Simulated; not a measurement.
# GaCo3N, HSE06: a self-consistent calculation at fixed positions

Program: an electronic-structure code (development build), plane waves with its own PAW datasets. The cell is a known structure type with other elements put in, at an estimated volume. It was generated, and needn't be a real material.

## Input

Lengths are in Å, energies in eV and positions fractional. Keys for the starting density, mixing and convergence are left out.

```yaml
crystal:
  lattice:
    - [3.80715003, 0.0, 0.0]
    - [0.0, 3.80715003, 0.0]
    - [0.0, 0.0, 3.80715003]
  atoms:
    - { symbol: Ga, position: [0.0, 0.0, 0.0] }
    - { symbol: Co, position: [0.0, 0.5, 0.5], spin: 3.0 }
    - { symbol: Co, position: [0.5, 0.0, 0.5], spin: 3.0 }
    - { symbol: Co, position: [0.5, 0.5, 0.0], spin: 3.0 }
    - { symbol: "N", position: [0.5, 0.5, 0.5] }
kpoints:
  mp_grid: { grid: [5, 5, 5], shift: [0, 0, 0] }
magnetization:
  spin_polarized: true
scf:
  occupations: { method: gaussian, width: 0.0343 }
hamiltonian:
  pseudopotentials: { kind: paw }
  xc: hse06
basis:
  ecutwfc: 420
```

## Result

- Free energy: -19540.0659 eV per cell, -3908.0132 eV per atom (its zero depends on the PAW datasets)
- Energy extrapolated to zero smearing: -19540.0656 eV per cell
- Valence electrons: 69
- k-points at the start of the run: 10
- Spin: collinear
- Total spin moment of the cell: about 4.9 μB

Electrons near each atom are the smooth valence density's integral over a sphere (radii in Å: Ga 1.40, Co 1.39, N 1.02). The spheres may overlap, only waves up to 11 Å⁻¹ are summed, and the values aren't ionic charges. The spin moments are the program's own, from other spheres that don't overlap.

| Atom | Electrons | Spin moment, μB |
|---|---|---|
| Ga 1 | 12.23 | -0.05 |
| Co 2 | 17.32 | 1.60 |
| Co 3 | 17.32 | 1.60 |
| Co 4 | 17.32 | 1.60 |
| N 5 | 5.20 | 0.15 |

Long-wave Fourier components of the smooth valence density, as its integral over the cell times exp(-iG·r), in electrons:

| h k l | d, Å | Re | Im |
|---|---|---|---|
| 0 0 1 | 3.807 | -7.62 | 0.00 |
| 0 1 0 | 3.807 | -7.62 | 0.00 |
| 1 0 0 | 3.807 | -7.62 | 0.00 |
| 0 1 1 | 2.692 | -0.34 | 0.00 |
| 0 1 -1 | 2.692 | -0.42 | 0.00 |
| 1 0 1 | 2.692 | -0.34 | 0.00 |
| 1 0 -1 | 2.692 | -0.42 | 0.00 |
| 1 1 0 | 2.692 | -0.42 | 0.00 |
| 1 -1 0 | 2.692 | -0.34 | 0.00 |
| 1 1 1 | 2.198 | 36.0 | 0.00 |
| 1 1 -1 | 2.198 | 36.2 | 0.00 |
| 1 -1 1 | 2.198 | 36.0 | 0.00 |
| 1 -1 -1 | 2.198 | 36.0 | 0.00 |
| 0 0 2 | 1.904 | 36.1 | 0.00 |

This state isn't known to be the ground state. A hybrid can settle in a wrong state on a partly filled d or f shell, so these values are doubtful.
